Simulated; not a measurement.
# Pd2AsDy, PBE: a self-consistent calculation at fixed positions

Program: an electronic-structure code (development build), plane waves with its own PAW datasets. The cell is a known structure type with other elements put in, then strained and with its atoms displaced. It was generated, and needn't be a real material.

## Input

Lengths are in Å, energies in eV and positions fractional. Keys for the starting density, mixing and convergence are left out.

```yaml
crystal:
  lattice:
    - [0.129072, 3.363947, 3.332391]
    - [3.353997, 0.068476, 3.392988]
    - [3.347489, 3.418036, 0.074984]
  atoms:
    - { symbol: Pd, position: [0.299112, 0.211509, 0.246806] }
    - { symbol: Pd, position: [0.759893, 0.74327, 0.748379] }
    - { symbol: As, position: [0.991216, 0.052969, 0.940945] }
    - { symbol: Dy, position: [0.527081, 0.481105, 0.43764] }
kpoints:
  mp_grid: { grid: [5, 5, 5], shift: [0.0, 0.5, 0.0] }
magnetization:
  spin_polarized: false
scf:
  occupations: { method: fermi_dirac }
  lower_state_search: "off"
hamiltonian:
  pseudopotentials: { kind: paw }
  xc: pbe
basis:
  ecutwfc: 420
```

## Result

- Free energy: -29406.0466 eV per cell, -7351.5116 eV per atom (its zero depends on the PAW datasets)
- Energy extrapolated to zero smearing: -29405.6387 eV per cell
- Valence electrons: 71
- k-points at the start of the run: 63
- Spin: not polarised

Electrons near each atom are the smooth valence density's integral over a sphere (radii in Å: Pd 1.40, As 1.40, Dy 1.40). The spheres may overlap, only waves up to 11 Å⁻¹ are summed, and the values aren't ionic charges.

| Atom | Electrons |
|---|---|
| Pd 1 | 17.36 |
| Pd 2 | 17.34 |
| As 3 | 14.02 |
| Dy 4 | 18.08 |

Long-wave Fourier components of the smooth valence density, as its integral over the cell times exp(-iG·r), in electrons:

| h k l | d, Å | Re | Im |
|---|---|---|---|
| 1 1 1 | 3.942 | -1.93 | -3.93 |
| 0 1 0 | 3.835 | -1.03 | -5.11 |
| 0 0 1 | 3.824 | -2.71 | -1.46 |
| 1 0 0 | 3.741 | -6.21 | 3.69 |
| 1 0 1 | 3.355 | -1.67 | 11.8 |
| 1 1 0 | 3.323 | -1.31 | -2.54 |
| 0 1 1 | 3.283 | -2.19 | 3.12 |
| 1 1 2 | 2.391 | 34.1 | 10.5 |
| 1 2 1 | 2.385 | 36.1 | 4.78 |
| 2 1 1 | 2.365 | 36.4 | -0.93 |
| 0 1 -1 | 2.357 | 34.5 | -5.78 |
| 1 -1 0 | 2.304 | 33.8 | -5.48 |
| 1 0 -1 | 2.289 | 33.5 | -11.4 |
| 2 1 2 | 2.048 | -3.26 | -0.72 |

This state isn't known to be the ground state.
